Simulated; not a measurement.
# Ti4O12B4, PBE +U: a self-consistent calculation at fixed positions

Program: an electronic-structure code (development build), plane waves with its own PAW datasets. The cell is a known structure type with other elements put in, at an estimated volume. It was generated, and needn't be a real material.

## Input

Lengths are in Å, energies in eV and positions fractional. Keys for the starting density, mixing and convergence are left out.

```yaml
crystal:
  lattice:
    - [4.72947474, 8.1916837, 0.0]
    - [-2.36473737, 4.09584185, 0.0]
    - [0.0, -2.73056157, 4.90563377]
  atoms:
    - { symbol: Ti, position: [0.0, 0.0, 0.0] }
    - { symbol: Ti, position: [0.5, 0.0, 0.0] }
    - { symbol: Ti, position: [0.25, 0.5, 0.5] }
    - { symbol: Ti, position: [0.75, 0.5, 0.5] }
    - { symbol: O, position: [0.475, 0.25, 0.75] }
    - { symbol: O, position: [0.975, 0.25, 0.75] }
    - { symbol: O, position: [0.275, 0.95, 0.75] }
    - { symbol: O, position: [0.775, 0.95, 0.75] }
    - { symbol: O, position: [0.125, 0.55, 0.75] }
    - { symbol: O, position: [0.625, 0.55, 0.75] }
    - { symbol: O, position: [0.025, 0.75, 0.25] }
    - { symbol: O, position: [0.525, 0.75, 0.25] }
    - { symbol: O, position: [0.225, 0.05, 0.25] }
    - { symbol: O, position: [0.725, 0.05, 0.25] }
    - { symbol: O, position: [0.375, 0.45, 0.25] }
    - { symbol: O, position: [0.875, 0.45, 0.25] }
    - { symbol: B, position: [0.125, 0.25, 0.75] }
    - { symbol: B, position: [0.625, 0.25, 0.75] }
    - { symbol: B, position: [0.375, 0.75, 0.25] }
    - { symbol: B, position: [0.875, 0.75, 0.25] }
kpoints:
  mp_grid: { grid: [3, 5, 4], shift: [0.0, 0.0, 0.0] }
magnetization:
  spin_polarized: true
scf:
  occupations: { method: gaussian, width: 0.0292 }
hamiltonian:
  pseudopotentials: { kind: paw }
  xc: pbe
  hubbard:
    projectors: all-electron-ortho-atomic
    sites: [{ species: Ti, l: d, u_eff: 4.25 }]
basis:
  ecutwfc: 420
```

## Result

- Free energy: -17443.8795 eV per cell, -872.1940 eV per atom (its zero depends on the PAW datasets)
- Energy extrapolated to zero smearing: -17443.8795 eV per cell
- Valence electrons: 132
- k-points at the start of the run: 31
- Spin: collinear
- Total spin moment of the cell: about 4.0 μB

Electrons near each atom are the smooth valence density's integral over a sphere (radii in Å: Ti 1.40, O 0.95, B 1.15). The spheres may overlap, only waves up to 11 Å⁻¹ are summed, and the values aren't ionic charges. The spin moments are the program's own, from other spheres that don't overlap.

| Atom | Electrons | Spin moment, μB |
|---|---|---|
| Ti 1 | 11.21 | 0.75 |
| Ti 2 | 11.21 | 0.75 |
| Ti 3 | 11.21 | 0.75 |
| Ti 4 | 11.21 | 0.75 |
| O 5 | 5.91 | -0.01 |
| O 6 | 5.91 | -0.01 |
| O 7 | 5.90 | -0.01 |
| O 8 | 5.90 | -0.01 |
| O 9 | 5.90 | -0.01 |
| O 10 | 5.90 | -0.01 |
| O 11 | 5.91 | -0.01 |
| O 12 | 5.91 | -0.01 |
| O 13 | 5.90 | -0.01 |
| O 14 | 5.90 | -0.01 |
| O 15 | 5.90 | -0.01 |
| O 16 | 5.90 | -0.01 |
| B 17 | 4.81 | 0.01 |
| B 18 | 4.81 | 0.01 |
| B 19 | 4.81 | 0.01 |
| B 20 | 4.81 | 0.01 |

Long-wave Fourier components of the smooth valence density, as its integral over the cell times exp(-iG·r), in electrons:

| h k l | d, Å | Re | Im |
|---|---|---|---|
| 2 0 0 | 3.946 | -0.08 | 0.00 |
| 2 1 -1 | 3.946 | 0.08 | 0.00 |
| 2 0 -1 | 3.579 | 18.9 | 0.00 |
| 0 1 -1 | 3.579 | 18.7 | 0.00 |
| 2 1 0 | 3.579 | 18.9 | 0.00 |
| 2 0 1 | 2.737 | 37.2 | 0.00 |
| 0 1 1 | 2.737 | 37.2 | 0.00 |
| 2 1 -2 | 2.737 | 37.2 | 0.00 |
| 0 0 2 | 2.453 | -25.4 | 0.00 |
| 2 0 -2 | 2.390 | 0.40 | 0.00 |
| 2 1 1 | 2.390 | -0.40 | 0.00 |
| 4 1 -1 | 2.365 | 4.74 | 0.00 |
| 2 -1 0 | 2.365 | 4.58 | 0.00 |
| 2 2 -1 | 2.365 | 4.57 | 0.00 |

This state isn't known to be the ground state.
